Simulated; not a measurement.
# O3TiI, HSE06: a self-consistent calculation at fixed positions

Program: an electronic-structure code (development build), plane waves with its own PAW datasets. The cell is a known structure type with other elements put in, then strained and with its atoms displaced. It was generated, and needn't be a real material.

## Input

Lengths are in Å, energies in eV and positions fractional. Keys for the starting density, mixing and convergence are left out.

```yaml
crystal:
  lattice:
    - [4.283058, 0.018221, -0.075894]
    - [0.018221, 4.210076, -0.051734]
    - [-0.075894, -0.051734, 4.122047]
  atoms:
    - { symbol: O, position: [0.512785, 0.497829, 0.957634], spin: 0.0 }
    - { symbol: O, position: [0.96414, 0.47206, 0.499776], spin: 0.0 }
    - { symbol: O, position: [0.511542, 0.016285, 0.508345], spin: 0.0 }
    - { symbol: Ti, position: [0.51262, 0.55697, 0.515089], spin: 1.0 }
    - { symbol: I, position: [0.982642, 0.013229, 0.988041], spin: 0.0 }
kpoints:
  mp_grid: { grid: [4, 4, 5], shift: [0, 0, 0] }
magnetization:
  spin_polarized: true
scf:
  occupations: { method: cold, width: 0.2009 }
hamiltonian:
  pseudopotentials: { kind: paw }
  xc: hse06
basis:
  ecutwfc: 420
```

## Result

- Free energy: -11715.3910 eV per cell, -2343.0782 eV per atom (its zero depends on the PAW datasets)
- Energy extrapolated to zero smearing: -11715.3953 eV per cell
- Valence electrons: 47
- k-points at the start of the run: 42
- Spin: collinear
- Total spin moment of the cell: about 3.0 μB

Electrons near each atom are the smooth valence density's integral over a sphere (radii in Å: O 0.95, Ti 1.40, I 1.40). The spheres may overlap, only waves up to 11 Å⁻¹ are summed, and the values aren't ionic charges. The spin moments are the program's own, from other spheres that don't overlap.

| Atom | Electrons | Spin moment, μB |
|---|---|---|
| O 1 | 5.62 | 0.30 |
| O 2 | 5.54 | 0.55 |
| O 3 | 5.58 | 0.45 |
| Ti 4 | 11.29 | -0.07 |
| I 5 | 14.66 | 1.26 |

Long-wave Fourier components of the smooth valence density, as its integral over the cell times exp(-iG·r), in electrons:

| h k l | d, Å | Re | Im |
|---|---|---|---|
| 1 0 0 | 4.281 | -1.62 | 4.09 |
| 0 1 0 | 4.209 | -0.87 | 0.53 |
| 0 0 1 | 4.119 | -1.59 | 3.44 |
| 1 0 -1 | 3.023 | 13.0 | 0.91 |
| 1 1 0 | 3.013 | 12.3 | -4.09 |
| 1 -1 0 | 2.990 | 12.0 | 3.04 |
| 0 1 -1 | 2.981 | 12.1 | -1.23 |
| 1 0 1 | 2.916 | 12.1 | -1.87 |
| 0 1 1 | 2.908 | 11.6 | -2.94 |
| 1 1 -1 | 2.483 | 13.7 | 1.38 |
| 1 -1 -1 | 2.428 | 13.7 | -2.08 |
| 1 -1 1 | 2.411 | 13.2 | 1.88 |
| 1 1 1 | 2.384 | 13.6 | 5.20 |
| 2 0 0 | 2.140 | 21.5 | 1.12 |

This state isn't known to be the ground state. A hybrid can settle in a wrong state on a partly filled d or f shell, so these values are doubtful.
